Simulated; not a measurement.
# Si2Y2Au2F6PtMn, r2SCAN: a self-consistent calculation at fixed positions

Program: an electronic-structure code (development build), plane waves with its own PAW datasets. The cell is a stack of two films. It was generated, and needn't be a real material.

## Input

Lengths are in Å, energies in eV and positions fractional. Keys for the starting density, mixing and convergence are left out.

```yaml
crystal:
  lattice:
    - [4.79908, 0.019851, -0.090183]
    - [-2.426672, -6.505461, 0.242164]
    - [-0.163914, -0.26206, 8.836998]
  atoms:
    - { symbol: Si, position: [0.016005, 0.843534, 0.322995] }
    - { symbol: Si, position: [0.74041, 0.304793, 0.396578] }
    - { symbol: "Y", position: [0.150308, 0.142234, 0.11345] }
    - { symbol: "Y", position: [0.360338, 0.560381, 0.344143] }
    - { symbol: Au, position: [0.799662, 0.402692, 0.065773] }
    - { symbol: Au, position: [0.532696, 0.878863, 0.155922] }
    - { symbol: F, position: [0.889154, 0.574153, 0.583419] }
    - { symbol: F, position: [0.123306, 0.229623, 0.58505] }
    - { symbol: F, position: [0.544501, 0.008586, 0.571993] }
    - { symbol: F, position: [0.79733, 0.944335, 0.790509] }
    - { symbol: F, position: [0.563086, 0.325344, 0.78712] }
    - { symbol: F, position: [0.128597, 0.536577, 0.792185] }
    - { symbol: Pt, position: [0.846395, 0.268712, 0.695803] }
    - { symbol: Mn, position: [0.489818, 0.596941, 0.89187] }
kpoints:
  mp_grid: { grid: [4, 3, 2], shift: [0.5, 0.5, 0.5] }
magnetization:
  spin_polarized: false
scf:
  occupations: { method: fermi_dirac }
  lower_state_search: "off"
hamiltonian:
  pseudopotentials: { kind: paw }
  xc: r2scan
basis:
  ecutwfc: 500
```

## Result

- Free energy: -56612.9552 eV per cell, -4043.7825 eV per atom (its zero depends on the PAW datasets)
- Energy extrapolated to zero smearing: -56612.7982 eV per cell
- Valence electrons: 143
- k-points at the start of the run: 12
- Spin: not polarised

Electrons near each atom are the smooth valence density's integral over a sphere (radii in Å: Si 1.40, Y 1.40, Au 1.40, F 0.96, Pt 1.40, Mn 1.40). The spheres may overlap, only waves up to 11 Å⁻¹ are summed, and the values aren't ionic charges.

| Atom | Electrons |
|---|---|
| Si 1 | 3.03 |
| Si 2 | 2.83 |
| Y 3 | 8.85 |
| Y 4 | 8.84 |
| Au 5 | 17.82 |
| Au 6 | 17.93 |
| F 7 | 6.65 |
| F 8 | 6.84 |
| F 9 | 6.62 |
| F 10 | 6.62 |
| F 11 | 6.86 |
| F 12 | 6.74 |
| Pt 13 | 17.67 |
| Mn 14 | 14.15 |

Long-wave Fourier components of the smooth valence density, as its integral over the cell times exp(-iG·r), in electrons:

| h k l | d, Å | Re | Im |
|---|---|---|---|
| 0 0 1 | 8.820 | 16.6 | 12.8 |
| 0 1 0 | 6.487 | -18.1 | -16.0 |
| 0 1 1 | 5.381 | 10.0 | -7.16 |
| 0 1 -1 | 5.083 | -25.0 | 18.8 |
| 1 -1 0 | 4.509 | -19.3 | 23.0 |
| 1 0 0 | 4.489 | -9.08 | 23.8 |
| 0 0 2 | 4.410 | -13.0 | -25.5 |
| 1 -1 -1 | 4.108 | 6.74 | 3.15 |
| 1 0 -1 | 4.024 | -0.17 | -4.23 |
| 1 0 1 | 3.978 | -26.2 | 18.1 |
| 1 -1 1 | 3.927 | 1.36 | -0.86 |
| 0 1 2 | 3.753 | -27.0 | -21.6 |
| 0 1 -2 | 3.550 | 13.6 | 19.4 |
| 1 -1 -2 | 3.244 | 8.24 | -40.6 |

This state isn't known to be the ground state.
